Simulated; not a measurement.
# Nd5Bi5, a composed functional: a self-consistent calculation at fixed positions

Program: an electronic-structure code (development build), plane waves with its own PAW datasets. The cell is a slab in vacuum. It was generated, and needn't be a real material.

## Input

Lengths are in Å, energies in eV and positions fractional. Keys for the starting density, mixing and convergence are left out.

```yaml
crystal:
  lattice:
    - [4.541399, 0.0, 0.0]
    - [-0.021193, 4.538488, 0.0]
    - [0.0, 0.0, 29.99858726]
  atoms:
    - { symbol: Nd, position: [0.191467, 0.677197, 0.2878309] }
    - { symbol: Nd, position: [0.750567, 0.263394, 0.3948649] }
    - { symbol: Nd, position: [0.280503, 0.767608, 0.4960363] }
    - { symbol: Nd, position: [0.789858, 0.247677, 0.60037017] }
    - { symbol: Nd, position: [0.263881, 0.728253, 0.70843421] }
    - { symbol: Bi, position: [0.736124, 0.270097, 0.28334668] }
    - { symbol: Bi, position: [0.245509, 0.733672, 0.39376723] }
    - { symbol: Bi, position: [0.731489, 0.260339, 0.49724326] }
    - { symbol: Bi, position: [0.216513, 0.757472, 0.59868358] }
    - { symbol: Bi, position: [0.743594, 0.199477, 0.71665332] }
kpoints:
  mp_grid: { grid: [4, 4, 1], shift: [0.0, 0.5, 0.0] }
magnetization:
  spin_polarized: false
scf:
  occupations: { method: gaussian, width: 0.0556 }
  lower_state_search: "off"
hamiltonian:
  pseudopotentials: { kind: paw }
  xc:
    exchange: { pbe: { weight: 1.0, kappa: 1.18, mu: 0.1084 } }
    correlation: pbesol
efield:
  axis: 3
  dipole_correction: true
  amplitude: 0.168
basis:
  ecutwfc: 420
```

## Result

- Free energy: -97180.2030 eV per cell, -9718.0203 eV per atom (its zero depends on the PAW datasets)
- Energy extrapolated to zero smearing: -97179.9694 eV per cell
- Valence electrons: 145
- k-points at the start of the run: 8
- Spin: not polarised

Electrons near each atom are the smooth valence density's integral over a sphere (radii in Å: Nd 1.40, Bi 1.40). The spheres may overlap, only waves up to 11 Å⁻¹ are summed, and the values aren't ionic charges.

| Atom | Electrons |
|---|---|
| Nd 1 | 11.56 |
| Nd 2 | 11.51 |
| Nd 3 | 11.54 |
| Nd 4 | 11.52 |
| Nd 5 | 11.47 |
| Bi 6 | 13.06 |
| Bi 7 | 13.06 |
| Bi 8 | 13.08 |
| Bi 9 | 13.08 |
| Bi 10 | 12.99 |

Long-wave Fourier components of the smooth valence density, as its integral over the cell times exp(-iG·r), in electrons:

| h k l | d, Å | Re | Im |
|---|---|---|---|
| 0 0 1 | 29.999 | -87.8 | -1.62 |
| 0 0 2 | 14.999 | -6.66 | 1.23 |
| 0 0 3 | 9.999 | 26.3 | 0.07 |
| 0 0 4 | 7.500 | 13.4 | -0.63 |
| 0 0 5 | 6.000 | -19.6 | 0.89 |
| 0 0 6 | 5.000 | -19.4 | -1.21 |
| 1 0 0 | 4.541 | 3.13 | 2.47 |
| 0 1 0 | 4.538 | -4.41 | -2.30 |
| 1 0 1 | 4.490 | -0.98 | -0.14 |
| 1 0 -1 | 4.490 | -1.57 | 1.89 |
| 0 1 1 | 4.487 | 0.53 | 8.33 |
| 0 1 -1 | 4.487 | 2.62 | -10.1 |
| 1 0 2 | 4.346 | -2.98 | -5.96 |
| 1 0 -2 | 4.346 | -2.06 | -1.14 |

This state isn't known to be the ground state.
